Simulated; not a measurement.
# GdMn2, LDA: a self-consistent calculation at fixed positions

Program: an electronic-structure code (development build), plane waves with its own PAW datasets. The cell is a known structure type with other elements put in, at an estimated volume. It was generated, and needn't be a real material.

## Input

Lengths are in Å, energies in eV and positions fractional. Keys for the starting density, mixing and convergence are left out.

```yaml
crystal:
  lattice:
    - [0.0, 2.963642, 2.963642]
    - [2.963642, 0.0, 2.963642]
    - [2.963642, 2.963642, 0.0]
  atoms:
    - { symbol: Gd, position: [0.0, 0.0, 0.0], spin: 7, spin_axis: [0.03513, 0.74938, -0.6612] }
    - { symbol: Mn, position: [0.25, 0.25, 0.25], spin: 4.5, spin_axis: [-0.08313, 0.9934, -0.0791] }
    - { symbol: Mn, position: [0.75, 0.75, 0.75], spin: 4.5, spin_axis: [0.48647, 0.67307, 0.55707] }
kpoints:
  mp_grid: { grid: [5, 5, 5], shift: [0.0, 0.0, 0.0] }
magnetization:
  noncollinear: true
  spin_orbit: false
scf:
  occupations: { method: fermi_dirac, width: 0.0789 }
hamiltonian:
  pseudopotentials: { kind: paw }
  xc: lda
basis:
  ecutwfc: 420
```

## Result

- Free energy: -16805.6743 eV per cell, -5601.8914 eV per atom (its zero depends on the PAW datasets)
- Energy extrapolated to zero smearing: -16805.6554 eV per cell
- Valence electrons: 48
- k-points at the start of the run: 14
- Spin: spinor wavefunctions
- Total spin moment of the cell: about (-0.1, 1.7, -1.0) μB

Electrons near each atom are the smooth valence density's integral over a sphere (radii in Å: Gd 1.40, Mn 1.40). The spheres may overlap, only waves up to 11 Å⁻¹ are summed, and the values aren't ionic charges. The spin moments are the program's own, under a smooth weight round each atom that overlaps its neighbours', so an atom can show some of a neighbour's spin and they needn't add up to the total.

| Atom | Electrons | Spin moment (x, y, z), μB |
|---|---|---|
| Gd 1 | 16.56 | -0.25, 5.69, -3.29 |
| Mn 2 | 14.62 | 0.09, -1.99, 1.15 |
| Mn 3 | 14.62 | 0.09, -1.98, 1.15 |

Long-wave Fourier components of the smooth valence density, as its integral over the cell times exp(-iG·r), in electrons:

| h k l | d, Å | Re | Im |
|---|---|---|---|
| 0 0 1 | 3.422 | 11.6 | 0.00 |
| 0 1 0 | 3.422 | 11.6 | 0.00 |
| 1 0 0 | 3.422 | 11.6 | 0.00 |
| 1 1 1 | 3.422 | 11.6 | 0.00 |
| 0 1 1 | 2.964 | -10.3 | 0.00 |
| 1 0 1 | 2.964 | -10.3 | 0.00 |
| 1 1 0 | 2.964 | -10.3 | 0.00 |
| 0 1 -1 | 2.096 | 22.7 | 0.00 |
| 1 0 -1 | 2.096 | 22.7 | 0.00 |
| 1 1 2 | 2.096 | 22.7 | 0.00 |
| 1 2 1 | 2.096 | 22.7 | 0.00 |
| 1 -1 0 | 2.096 | 22.7 | 0.00 |
| 2 1 1 | 2.096 | 22.7 | 0.00 |
| 0 1 2 | 1.787 | 5.20 | 0.00 |

This state isn't known to be the ground state.
